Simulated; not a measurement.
# Y2C2O5, PBE: a self-consistent calculation at fixed positions

Program: an electronic-structure code (development build), plane waves with its own PAW datasets. The cell is a crystal's, with a point defect. It was generated, and needn't be a real material.

## Input

Lengths are in Å, energies in eV and positions fractional. Keys for the starting density, mixing and convergence are left out.

```yaml
crystal:
  lattice:
    - [2.445597, 4.342741, -0.103835]
    - [-2.409903, 4.322133, -0.068406]
    - [-0.050176, -2.995727, 5.387579]
  atoms:
    - { symbol: "Y", position: [0.00933, 0.010569, 0.002813] }
    - { symbol: "Y", position: [0.478274, 0.493876, 0.500778] }
    - { symbol: C, position: [0.257465, 0.260964, 0.778056] }
    - { symbol: C, position: [0.749049, 0.770703, 0.267077] }
    - { symbol: O, position: [0.530499, 0.978317, 0.766681] }
    - { symbol: O, position: [0.260773, 0.490536, 0.739206] }
    - { symbol: O, position: [0.985277, 0.234141, 0.744327] }
    - { symbol: O, position: [0.5051, 0.97916, 0.243247] }
    - { symbol: O, position: [0.737934, 0.472099, 0.222635] }
kpoints:
  mp_grid: { grid: [5, 5, 4], shift: [0.0, 0.0, 0.0] }
magnetization:
  spin_polarized: false
scf:
  occupations: { method: tetrahedron }
hamiltonian:
  pseudopotentials: { kind: paw }
  xc: pbe
total_charge: -2
basis:
  ecutwfc: 420
```

## Result

- Free energy: -11014.5547 eV per cell, -1223.8394 eV per atom (its zero depends on the PAW datasets)
- Valence electrons: 62
- k-points at the start of the run: 51
- Spin: not polarised

Electrons near each atom are the smooth valence density's integral over a sphere (radii in Å: Y 1.40, C 1.06, O 0.95). The spheres may overlap, only waves up to 11 Å⁻¹ are summed, and the values aren't ionic charges.

| Atom | Electrons |
|---|---|
| Y 1 | 9.37 |
| Y 2 | 9.26 |
| C 3 | 5.79 |
| C 4 | 5.74 |
| O 5 | 6.00 |
| O 6 | 6.11 |
| O 7 | 6.00 |
| O 8 | 6.37 |
| O 9 | 5.92 |

Long-wave Fourier components of the smooth valence density, as its integral over the cell times exp(-iG·r), in electrons:

| h k l | d, Å | Re | Im |
|---|---|---|---|
| 0 0 1 | 5.327 | 1.39 | 5.14 |
| 1 1 -1 | 4.222 | 4.91 | -2.89 |
| 1 0 0 | 4.074 | -5.59 | 0.25 |
| 0 1 0 | 4.074 | 0.57 | -5.49 |
| 1 0 -1 | 3.803 | -1.58 | -3.70 |
| 1 1 0 | 3.745 | 0.20 | -3.67 |
| 0 1 -1 | 3.743 | 3.53 | -0.68 |
| 1 1 -2 | 2.996 | 22.7 | 6.48 |
| 0 1 1 | 2.891 | 18.2 | -0.98 |
| 1 0 1 | 2.865 | 20.5 | 4.80 |
| 0 0 2 | 2.663 | -14.4 | -0.84 |
| 1 0 -2 | 2.594 | 3.63 | -1.42 |
| 0 1 -2 | 2.557 | -0.27 | 0.73 |
| 1 1 1 | 2.524 | -4.95 | -2.17 |

This state isn't known to be the ground state.
